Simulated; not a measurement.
# Rh4P2, ωPBEh: a self-consistent calculation at fixed positions

Program: an electronic-structure code (development build), plane waves with its own PAW datasets. The cell is strained, with displaced atoms. It was generated, and needn't be a real material.

## Input

Lengths are in Å, energies in eV and positions fractional. Keys for the starting density, mixing and convergence are left out.

```yaml
crystal:
  lattice:
    - [-2.62465, 5.255079, 2.80334]
    - [2.620019, 0.028184, 2.742341]
    - [2.752446, 2.743559, -0.104243]
  atoms:
    - { symbol: Rh, position: [0.147723, 0.410265, 0.227268], spin: 1.0 }
    - { symbol: Rh, position: [0.631722, 0.88356, 0.251569], spin: 1.0 }
    - { symbol: Rh, position: [0.363345, 0.161921, 0.699994], spin: 1.0 }
    - { symbol: Rh, position: [0.842925, 0.560468, 0.776837], spin: 1.0 }
    - { symbol: P, position: [0.017179, 0.024587, 0.987332] }
    - { symbol: P, position: [0.510839, 0.498229, 0.986191] }
kpoints:
  mp_grid: { grid: [2, 3, 3], shift: [0, 0, 0] }
magnetization:
  spin_polarized: true
scf:
  occupations: { method: fermi_dirac }
hamiltonian:
  pseudopotentials: { kind: paw }
  xc: wpbeh
basis:
  ecutwfc: 420
```

## Result

The hybrid ran on the mesh above. Its free energy and density were then corrected to a 3×5×6 mesh, by adding the change that a PBE run showed between the two meshes.

- Free energy: -27127.1938 eV per cell, -4521.1990 eV per atom (its zero depends on the PAW datasets)
- Valence electrons: 78
- k-points at the start of the run: 10
- Spin: collinear, with every site's spin moment under 0.01 μB

Electrons near each atom are the smooth valence density's integral over a sphere (radii in Å: Rh 1.40, P 1.39). The spheres may overlap, only waves up to 11 Å⁻¹ are summed, and the values aren't ionic charges.

| Atom | Electrons |
|---|---|
| Rh 1 | 16.84 |
| Rh 2 | 16.83 |
| Rh 3 | 16.89 |
| Rh 4 | 16.95 |
| P 5 | 5.65 |
| P 6 | 6.04 |

Long-wave Fourier components of the smooth valence density, as the integral over the cell of the density times exp(-iG·r), in electrons:

| h k l | d, Å | Re | Im |
|---|---|---|---|
| 1 0 0 | 6.226 | -2.75 | 0.05 |
| 1 0 1 | 3.321 | 2.66 | 2.92 |
| 0 1 0 | 3.319 | -5.91 | -4.41 |
| 0 0 1 | 3.275 | 4.06 | -0.26 |
| 0 1 1 | 3.242 | 1.56 | -1.29 |
| 1 1 1 | 3.117 | 13.7 | 0.57 |
| 2 0 0 | 3.113 | -6.44 | -1.18 |
| 1 -1 0 | 3.068 | 3.64 | 0.64 |
| 1 1 0 | 2.807 | -34.8 | -0.12 |
| 1 -1 -1 | 2.683 | -36.1 | 0.53 |
| 2 0 1 | 2.675 | -34.6 | -4.57 |
| 1 0 -1 | 2.605 | 5.13 | 2.29 |
| 2 1 1 | 2.482 | 2.16 | 1.52 |
| 2 -1 0 | 2.402 | -1.65 | -2.83 |

This state isn't known to be the ground state.
